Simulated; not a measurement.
# P4Cu2Y2, r2SCAN: a self-consistent calculation at fixed positions

Program: an electronic-structure code (development build), plane waves with its own PAW datasets. The cell is strained, with displaced atoms. It was generated, and needn't be a real material.

## Input

Lengths are in Å, energies in eV and positions fractional. Keys for the starting density, mixing and convergence are left out.

```yaml
crystal:
  lattice:
    - [2.583455, 2.749934, -0.074184]
    - [2.679115, -2.844573, -0.041946]
    - [0.212804, 0.058444, -9.683263]
  atoms:
    - { symbol: P, position: [0.183935, 0.285932, 0.993637] }
    - { symbol: P, position: [0.738569, 0.720175, 0.98173] }
    - { symbol: Cu, position: [0.210203, 0.251508, 0.513235] }
    - { symbol: Cu, position: [0.757426, 0.779293, 0.533448] }
    - { symbol: "Y", position: [0.211736, 0.717659, 0.780742] }
    - { symbol: "Y", position: [0.763574, 0.238261, 0.24309] }
    - { symbol: P, position: [0.28687, 0.793041, 0.346264] }
    - { symbol: P, position: [0.801215, 0.217662, 0.666628] }
kpoints:
  mp_grid: { grid: [5, 5, 2], shift: [0.0, 0.5, 0.0] }
magnetization:
  spin_polarized: false
scf:
  occupations: { method: fermi_dirac }
  lower_state_search: "off"
hamiltonian:
  pseudopotentials: { kind: paw }
  xc: r2scan
basis:
  ecutwfc: 500
```

## Result

- Free energy: -24024.7395 eV per cell, -3003.0924 eV per atom (its zero depends on the PAW datasets)
- Energy extrapolated to zero smearing: -24024.7161 eV per cell
- Valence electrons: 80
- k-points at the start of the run: 26
- Spin: not polarised

Electrons near each atom are the smooth valence density's integral over a sphere (radii in Å: P 1.39, Cu 1.40, Y 1.40). The spheres may overlap, only waves up to 11 Å⁻¹ are summed, and the values aren't ionic charges.

| Atom | Electrons |
|---|---|
| P 1 | 4.48 |
| P 2 | 4.50 |
| Cu 3 | 18.87 |
| Cu 4 | 18.80 |
| Y 5 | 9.07 |
| Y 6 | 8.86 |
| P 7 | 4.69 |
| P 8 | 5.05 |

Long-wave Fourier components of the smooth valence density, as its integral over the cell times exp(-iG·r), in electrons:

| h k l | d, Å | Re | Im |
|---|---|---|---|
| 0 0 1 | 9.676 | -29.9 | 6.13 |
| 0 0 2 | 4.838 | 20.7 | -6.15 |
| 0 1 0 | 3.900 | 2.15 | -0.31 |
| 1 0 0 | 3.764 | 7.98 | 0.71 |
| 0 1 1 | 3.647 | -15.0 | -0.03 |
| 0 1 -1 | 3.587 | 5.66 | 2.72 |
| 1 0 1 | 3.557 | 2.38 | 1.92 |
| 1 0 -1 | 3.461 | -9.27 | -3.28 |
| 0 0 3 | 3.225 | -22.6 | 13.9 |
| 0 1 2 | 3.072 | -0.78 | -2.12 |
| 1 0 2 | 3.031 | 12.0 | -2.59 |
| 0 1 -2 | 3.001 | 4.23 | 0.84 |
| 1 0 -2 | 2.914 | -5.47 | 0.11 |
| 1 -1 0 | 2.796 | 17.9 | 7.69 |

This state isn't known to be the ground state.
